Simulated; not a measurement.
# Cu2Se4, PBE: a self-consistent calculation at fixed positions

Program: an electronic-structure code (development build), plane waves with its own PAW datasets. The cell is strained, with displaced atoms. It was generated, and needn't be a real material.

## Input

Lengths are in Å, energies in eV and positions fractional. Keys for the starting density, mixing and convergence are left out.

```yaml
crystal:
  lattice:
    - [4.788338, 0.032999, 0.168061]
    - [0.040675, 5.814199, 0.108606]
    - [0.125236, 0.065659, 3.737916]
  atoms:
    - { symbol: Cu, position: [0.023403, 0.995287, 0.99705] }
    - { symbol: Cu, position: [0.514722, 0.495011, 0.500175] }
    - { symbol: Se, position: [0.803367, 0.593525, 0.023759] }
    - { symbol: Se, position: [0.169827, 0.389874, 0.01301] }
    - { symbol: Se, position: [0.321571, 0.890005, 0.509827] }
    - { symbol: Se, position: [0.672925, 0.124626, 0.499255] }
kpoints:
  mp_grid: { grid: [4, 3, 5], shift: [0.0, 0.0, 0.0] }
magnetization:
  spin_polarized: false
scf:
  occupations: { method: fermi_dirac }
  lower_state_search: "off"
hamiltonian:
  pseudopotentials: { kind: paw }
  xc: pbe
basis:
  ecutwfc: 420
```

## Result

- Free energy: -35125.6272 eV per cell, -5854.2712 eV per atom (its zero depends on the PAW datasets)
- Energy extrapolated to zero smearing: -35125.5812 eV per cell
- Valence electrons: 102
- k-points at the start of the run: 31
- Spin: not polarised

Electrons near each atom are the smooth valence density's integral over a sphere (radii in Å: Cu 1.40, Se 1.40). The spheres may overlap, only waves up to 11 Å⁻¹ are summed, and the values aren't ionic charges.

| Atom | Electrons |
|---|---|
| Cu 1 | 18.75 |
| Cu 2 | 19.00 |
| Se 3 | 15.48 |
| Se 4 | 15.39 |
| Se 5 | 15.31 |
| Se 6 | 15.33 |

Long-wave Fourier components of the smooth valence density, as its integral over the cell times exp(-iG·r), in electrons:

| h k l | d, Å | Re | Im |
|---|---|---|---|
| 0 1 0 | 5.811 | -1.72 | -2.19 |
| 1 0 0 | 4.780 | -1.29 | -0.20 |
| 0 0 1 | 3.729 | -0.13 | -1.80 |
| 1 1 0 | 3.713 | 16.9 | -5.89 |
| 1 -1 0 | 3.670 | 13.9 | -5.97 |
| 0 1 1 | 3.191 | -4.80 | 3.57 |
| 0 1 -1 | 3.089 | -4.24 | -2.12 |
| 1 0 1 | 3.043 | 49.2 | -3.67 |
| 0 2 0 | 2.905 | 36.8 | 2.19 |
| 1 0 -1 | 2.848 | 44.7 | -1.69 |
| 1 1 1 | 2.737 | -22.9 | -0.61 |
| 1 -1 1 | 2.656 | 22.4 | -0.10 |
| 1 -1 -1 | 2.578 | 22.5 | 1.41 |
| 1 1 -1 | 2.537 | -21.8 | -5.11 |

This state isn't known to be the ground state.
